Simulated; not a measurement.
# Cu2O4H4, r2SCAN: a self-consistent calculation at fixed positions

Program: an electronic-structure code (development build), plane waves with its own PAW datasets. The cell is a slab in vacuum. It was generated, and needn't be a real material.

## Input

Lengths are in Å, energies in eV and positions fractional. Keys for the starting density, mixing and convergence are left out.

```yaml
crystal:
  lattice:
    - [5.456575, 0.0, 0.0]
    - [-0.263143, -5.627868, 0.0]
    - [0.0, 0.0, 13.264026]
  atoms:
    - { symbol: Cu, position: [0.74683, 0.766052, 0.188086] }
    - { symbol: Cu, position: [0.237537, 0.434501, 0.103202] }
    - { symbol: O, position: [0.742068, 0.920744, 0.055316] }
    - { symbol: O, position: [0.251331, 0.119267, 0.027296] }
    - { symbol: O, position: [0.795169, 0.458965, 0.103666] }
    - { symbol: O, position: [0.300451, 0.724918, 0.190816] }
    - { symbol: H, position: [0.586734, 0.003647, 0.042985] }
    - { symbol: H, position: [0.099362, 0.027216, 0.032289] }
    - { symbol: H, position: [0.80596, 0.273276, 0.121625] }
    - { symbol: H, position: [0.305634, 0.915187, 0.165154] }
kpoints:
  mp_grid: { grid: [4, 3, 1], shift: [0.0, 0.5, 0.0] }
magnetization:
  spin_polarized: false
scf:
  occupations: { method: fermi_dirac }
  lower_state_search: "off"
hamiltonian:
  pseudopotentials: { kind: paw }
  xc: r2scan
basis:
  ecutwfc: 500
```

## Result

- Free energy: -15592.2698 eV per cell, -1559.2270 eV per atom (its zero depends on the PAW datasets)
- Energy extrapolated to zero smearing: -15592.1281 eV per cell
- Valence electrons: 66
- k-points at the start of the run: 7
- Spin: not polarised

Electrons near each atom are the smooth valence density's integral over a sphere (radii in Å: Cu 1.40, O 0.95, H 0.66). The spheres may overlap, only waves up to 11 Å⁻¹ are summed, and the values aren't ionic charges.

| Atom | Electrons |
|---|---|
| Cu 1 | 18.11 |
| Cu 2 | 18.08 |
| O 3 | 5.70 |
| O 4 | 5.74 |
| O 5 | 5.60 |
| O 6 | 5.61 |
| H 7 | 0.96 |
| H 8 | 1.07 |
| H 9 | 0.81 |
| H 10 | 0.73 |

Long-wave Fourier components of the smooth valence density, as its integral over the cell times exp(-iG·r), in electrons:

| h k l | d, Å | Re | Im |
|---|---|---|---|
| 0 0 1 | 13.264 | 43.4 | -42.5 |
| 0 0 2 | 6.632 | 0.55 | -46.7 |
| 0 1 0 | 5.628 | -9.27 | 12.7 |
| 1 0 0 | 5.451 | 0.45 | -0.04 |
| 0 1 1 | 5.181 | 9.83 | 8.91 |
| 0 1 -1 | 5.181 | -21.9 | -8.62 |
| 1 0 1 | 5.042 | 5.78 | -4.39 |
| 1 0 -1 | 5.042 | -3.23 | -5.16 |
| 0 0 3 | 4.421 | -20.7 | -20.1 |
| 0 1 2 | 4.291 | 9.63 | -5.93 |
| 0 1 -2 | 4.291 | -5.16 | -32.7 |
| 1 0 2 | 4.211 | 1.18 | -12.5 |
| 1 0 -2 | 4.211 | 2.98 | -10.3 |
| 1 -1 0 | 4.010 | 18.4 | 15.6 |

This state isn't known to be the ground state.
